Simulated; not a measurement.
# B6Cr2Th, r2SCAN: a self-consistent calculation at fixed positions

Program: an electronic-structure code (development build), plane waves with its own PAW datasets. The cell is disordered. It was generated, and needn't be a real material.

## Input

Lengths are in Å, energies in eV and positions fractional. Keys for the starting density, mixing and convergence are left out.

```yaml
crystal:
  lattice:
    - [4.315113, 0.686655, 0.254907]
    - [0.310525, 4.05309, -0.383257]
    - [0.472993, 0.262625, 5.232697]
  atoms:
    - { symbol: B, position: [0.921261, 0.101412, 0.838275] }
    - { symbol: B, position: [0.86633, 0.26116, 0.29244] }
    - { symbol: B, position: [0.520581, 0.171178, 0.208924] }
    - { symbol: B, position: [0.254104, 0.874923, 0.965529] }
    - { symbol: Cr, position: [0.76559, 0.714031, 0.025195] }
    - { symbol: Cr, position: [0.53423, 0.047997, 0.607065] }
    - { symbol: Th, position: [0.148353, 0.690239, 0.40981] }
    - { symbol: B, position: [0.149506, 0.312902, 0.028759] }
    - { symbol: B, position: [0.531022, 0.365208, 0.916314] }
kpoints:
  mp_grid: { grid: [4, 5, 4], shift: [0.0, 0.5, 0.5] }
magnetization:
  spin_polarized: false
scf:
  occupations: { method: fermi_dirac }
  lower_state_search: "off"
hamiltonian:
  pseudopotentials: { kind: paw }
  xc: r2scan
basis:
  ecutwfc: 500
```

## Result

- Free energy: -20943.7572 eV per cell, -2327.0841 eV per atom (its zero depends on the PAW datasets)
- Energy extrapolated to zero smearing: -20943.6502 eV per cell
- Valence electrons: 58
- k-points at the start of the run: 40
- Spin: not polarised

Electrons near each atom are the smooth valence density's integral over a sphere (radii in Å: B 1.15, Cr 1.40, Th 1.40). The spheres may overlap, only waves up to 11 Å⁻¹ are summed, and the values aren't ionic charges.

| Atom | Electrons |
|---|---|
| B 1 | 3.20 |
| B 2 | 3.10 |
| B 3 | 3.35 |
| B 4 | 3.16 |
| Cr 5 | 14.29 |
| Cr 6 | 13.88 |
| Th 7 | 9.01 |
| B 8 | 3.57 |
| B 9 | 3.40 |

Long-wave Fourier components of the smooth valence density, as the integral over the cell of the density times exp(-iG·r), in electrons:

| h k l | d, Å | Re | Im |
|---|---|---|---|
| 0 0 1 | 5.183 | 3.41 | -0.01 |
| 1 0 0 | 4.204 | -5.73 | 7.80 |
| 0 1 0 | 3.967 | 7.44 | 6.54 |
| 1 0 1 | 3.570 | 4.47 | 2.03 |
| 1 1 0 | 3.296 | -13.3 | 7.23 |
| 0 1 -1 | 3.270 | -11.6 | -0.86 |
| 0 1 1 | 3.043 | -4.18 | 13.9 |
| 1 0 -1 | 3.027 | 6.81 | 14.8 |
| 1 1 1 | 2.872 | -4.75 | -10.1 |
| 1 1 -1 | 2.698 | -1.92 | -4.03 |
| 1 -1 0 | 2.598 | -3.67 | -4.16 |
| 0 0 2 | 2.591 | 11.2 | -6.41 |
| 1 -1 1 | 2.478 | 15.9 | -5.25 |
| 1 0 2 | 2.392 | 4.55 | 13.7 |

This state isn't known to be the ground state. Spin polarisation was switched off, and a magnetic state may lie much lower.
